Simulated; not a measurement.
# Hf4CuSi4, PBE: a self-consistent calculation at fixed positions

Program: an electronic-structure code (development build), plane waves with its own PAW datasets. The cell is strained, with displaced atoms. It was generated, and needn't be a real material.

## Input

Lengths are in Å, energies in eV and positions fractional. Keys for the starting density, mixing and convergence are left out.

```yaml
crystal:
  lattice:
    - [0.025675, 3.812628, -0.040746]
    - [4.898437, -1.873125, 0.07081]
    - [-1.997126, 1.981709, -7.997433]
  atoms:
    - { symbol: Hf, position: [0.151991, 0.873506, 0.630048] }
    - { symbol: Hf, position: [0.843807, 0.144824, 0.353826] }
    - { symbol: Hf, position: [0.805294, 0.357327, 0.858852] }
    - { symbol: Hf, position: [0.167884, 0.649961, 0.17191] }
    - { symbol: Cu, position: [0.047492, 0.98095, 0.016111] }
    - { symbol: Si, position: [0.364384, 0.354796, 0.574704] }
    - { symbol: Si, position: [0.666106, 0.654311, 0.404465] }
    - { symbol: Si, position: [0.471294, 0.757418, 0.859695] }
    - { symbol: Si, position: [0.537878, 0.181459, 0.166631] }
kpoints:
  mp_grid: { grid: [5, 4, 3], shift: [0.5, 0.0, 0.0] }
magnetization:
  spin_polarized: false
scf:
  occupations: { method: fermi_dirac }
  lower_state_search: "off"
hamiltonian:
  pseudopotentials: { kind: paw }
  xc: pbe
basis:
  ecutwfc: 420
```

## Result

- Free energy: -72056.9771 eV per cell, -8006.3308 eV per atom (its zero depends on the PAW datasets)
- Energy extrapolated to zero smearing: -72056.9226 eV per cell
- Valence electrons: 139
- k-points at the start of the run: 31
- Spin: not polarised

Electrons near each atom are the smooth valence density's integral over a sphere (radii in Å: Hf 1.40, Cu 1.40, Si 1.40). The spheres may overlap, only waves up to 11 Å⁻¹ are summed, and the values aren't ionic charges.

| Atom | Electrons |
|---|---|
| Hf 1 | 24.07 |
| Hf 2 | 24.45 |
| Hf 3 | 23.98 |
| Hf 4 | 24.23 |
| Cu 5 | 19.08 |
| Si 6 | 3.75 |
| Si 7 | 3.95 |
| Si 8 | 3.71 |
| Si 9 | 4.06 |

Long-wave Fourier components of the smooth valence density, as its integral over the cell times exp(-iG·r), in electrons:

| h k l | d, Å | Re | Im |
|---|---|---|---|
| 0 0 1 | 7.955 | 11.6 | -6.76 |
| 0 1 0 | 4.750 | 17.3 | 1.28 |
| 0 1 -1 | 4.629 | -15.5 | 1.04 |
| 0 0 2 | 3.977 | -5.72 | -0.42 |
| 0 1 1 | 3.686 | -9.91 | -1.08 |
| 1 0 0 | 3.531 | 47.6 | -2.61 |
| 0 1 -2 | 3.522 | -32.4 | 7.54 |
| 1 -1 1 | 3.518 | 28.0 | -2.66 |
| 1 0 1 | 3.420 | 6.10 | -5.17 |
| 1 -1 0 | 3.352 | -29.8 | -10.7 |
| 1 -1 2 | 3.098 | 0.06 | -15.2 |
| 1 0 -1 | 3.064 | 12.0 | 4.52 |
| 1 0 2 | 2.859 | -52.2 | -6.99 |
| 1 -1 -1 | 2.787 | -29.6 | -9.66 |

This state isn't known to be the ground state.
